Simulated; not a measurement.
# Rh3Tm, PBE: a self-consistent calculation at fixed positions

Program: an electronic-structure code (development build), plane waves with its own PAW datasets. The cell is a known structure type with other elements put in, at an estimated volume. It was generated, and needn't be a real material.

## Input

Lengths are in Å, energies in eV and positions fractional. Keys for the starting density, mixing and convergence are left out.

```yaml
crystal:
  lattice:
    - [4.031702, 0.0, 0.0]
    - [0.0, 4.031702, 0.0]
    - [0.0, 0.0, 4.031702]
  atoms:
    - { symbol: Rh, position: [0.0, 0.5, 0.5] }
    - { symbol: Rh, position: [0.5, 0.0, 0.5] }
    - { symbol: Rh, position: [0.5, 0.5, 0.0] }
    - { symbol: Tm, position: [0.0, 0.0, 0.0] }
kpoints:
  mp_grid: { grid: [5, 5, 5], shift: [0.5, 0.5, 0.5] }
magnetization:
  spin_polarized: false
scf:
  occupations: { method: methfessel_paxton, width: 0.165 }
  lower_state_search: "off"
hamiltonian:
  pseudopotentials: { kind: paw }
  xc: pbe
basis:
  ecutwfc: 420
```

## Result

- Free energy: -32120.9867 eV per cell, -8030.2467 eV per atom (its zero depends on the PAW datasets)
- Energy extrapolated to zero smearing: -32120.9868 eV per cell
- Valence electrons: 74
- k-points at the start of the run: 10
- Spin: not polarised

Electrons near each atom are the smooth valence density's integral over a sphere (radii in Å: Rh 1.40, Tm 1.40). The spheres may overlap, only waves up to 11 Å⁻¹ are summed, and the values aren't ionic charges.

| Atom | Electrons |
|---|---|
| Rh 1 | 16.20 |
| Rh 2 | 16.20 |
| Rh 3 | 16.20 |
| Tm 4 | 21.12 |

Long-wave Fourier components of the smooth valence density, as its integral over the cell times exp(-iG·r), in electrons:

| h k l | d, Å | Re | Im |
|---|---|---|---|
| 0 0 1 | 4.032 | 5.21 | 0.00 |
| 0 1 0 | 4.032 | 5.21 | 0.00 |
| 1 0 0 | 4.032 | 5.21 | 0.00 |
| 0 1 1 | 2.851 | 5.03 | 0.00 |
| 0 1 -1 | 2.851 | 5.03 | 0.00 |
| 1 0 1 | 2.851 | 5.03 | 0.00 |
| 1 0 -1 | 2.851 | 5.03 | 0.00 |
| 1 1 0 | 2.851 | 5.03 | 0.00 |
| 1 -1 0 | 2.851 | 5.03 | 0.00 |
| 1 1 1 | 2.328 | 37.8 | 0.00 |
| 1 1 -1 | 2.328 | 37.8 | 0.00 |
| 1 -1 1 | 2.328 | 37.8 | 0.00 |
| 1 -1 -1 | 2.328 | 37.8 | 0.00 |
| 0 0 2 | 2.016 | 31.8 | 0.00 |

This state isn't known to be the ground state.
